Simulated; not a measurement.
# CdCl2, r2SCAN: a self-consistent calculation at fixed positions

Program: an electronic-structure code (development build), plane waves with its own PAW datasets. The cell is a known structure type with other elements put in, then strained and with its atoms displaced. It was generated, and needn't be a real material.

## Input

Lengths are in Å, energies in eV and positions fractional. Keys for the starting density, mixing and convergence are left out.

```yaml
crystal:
  lattice:
    - [3.794198, 0.021132, -0.028999]
    - [-1.878798, 3.33085, 0.003947]
    - [-0.059481, -2.247474, 6.194202]
  atoms:
    - { symbol: Cd, position: [0.997656, 0.9924, 0.004151] }
    - { symbol: Cl, position: [0.26847, 0.519915, 0.756597] }
    - { symbol: Cl, position: [0.735541, 0.487838, 0.250787] }
kpoints:
  mp_grid: { grid: [6, 6, 3], shift: [0.0, 0.5, 0.0] }
magnetization:
  spin_polarized: false
scf:
  occupations: { method: fermi_dirac }
  lower_state_search: "off"
hamiltonian:
  pseudopotentials: { kind: paw }
  xc: r2scan
basis:
  ecutwfc: 500
```

## Result

- Free energy: -10439.2945 eV per cell, -3479.7648 eV per atom (its zero depends on the PAW datasets)
- Energy extrapolated to zero smearing: -10439.2945 eV per cell
- Valence electrons: 34
- k-points at the start of the run: 54
- Spin: not polarised

Electrons near each atom are the smooth valence density's integral over a sphere (radii in Å: Cd 1.40, Cl 1.28). The spheres may overlap, only waves up to 11 Å⁻¹ are summed, and the values aren't ionic charges.

| Atom | Electrons |
|---|---|
| Cd 1 | 18.52 |
| Cl 2 | 6.20 |
| Cl 3 | 6.20 |

Long-wave Fourier components of the smooth valence density, as the integral over the cell of the density times exp(-iG·r), in electrons:

| h k l | d, Å | Re | Im |
|---|---|---|---|
| 0 0 1 | 6.186 | 18.0 | -0.47 |
| 0 1 -1 | 3.292 | 14.8 | 1.04 |
| 1 0 0 | 3.254 | 13.2 | 0.22 |
| 1 -1 0 | 3.239 | 14.0 | -0.46 |
| 1 0 -1 | 3.138 | 6.35 | 0.49 |
| 0 1 0 | 3.137 | 6.38 | 0.84 |
| 0 0 2 | 3.093 | 6.42 | -0.38 |
| 1 -1 1 | 3.086 | 6.36 | -0.73 |
| 0 1 -2 | 2.719 | 18.5 | 1.39 |
| 1 -1 -1 | 2.693 | 18.4 | 0.12 |
| 1 0 1 | 2.676 | 18.2 | -0.35 |
| 1 0 -2 | 2.493 | 11.9 | 0.79 |
| 0 1 1 | 2.476 | 10.9 | 0.29 |
| 1 -1 2 | 2.447 | 11.2 | -0.97 |

This state isn't known to be the ground state.
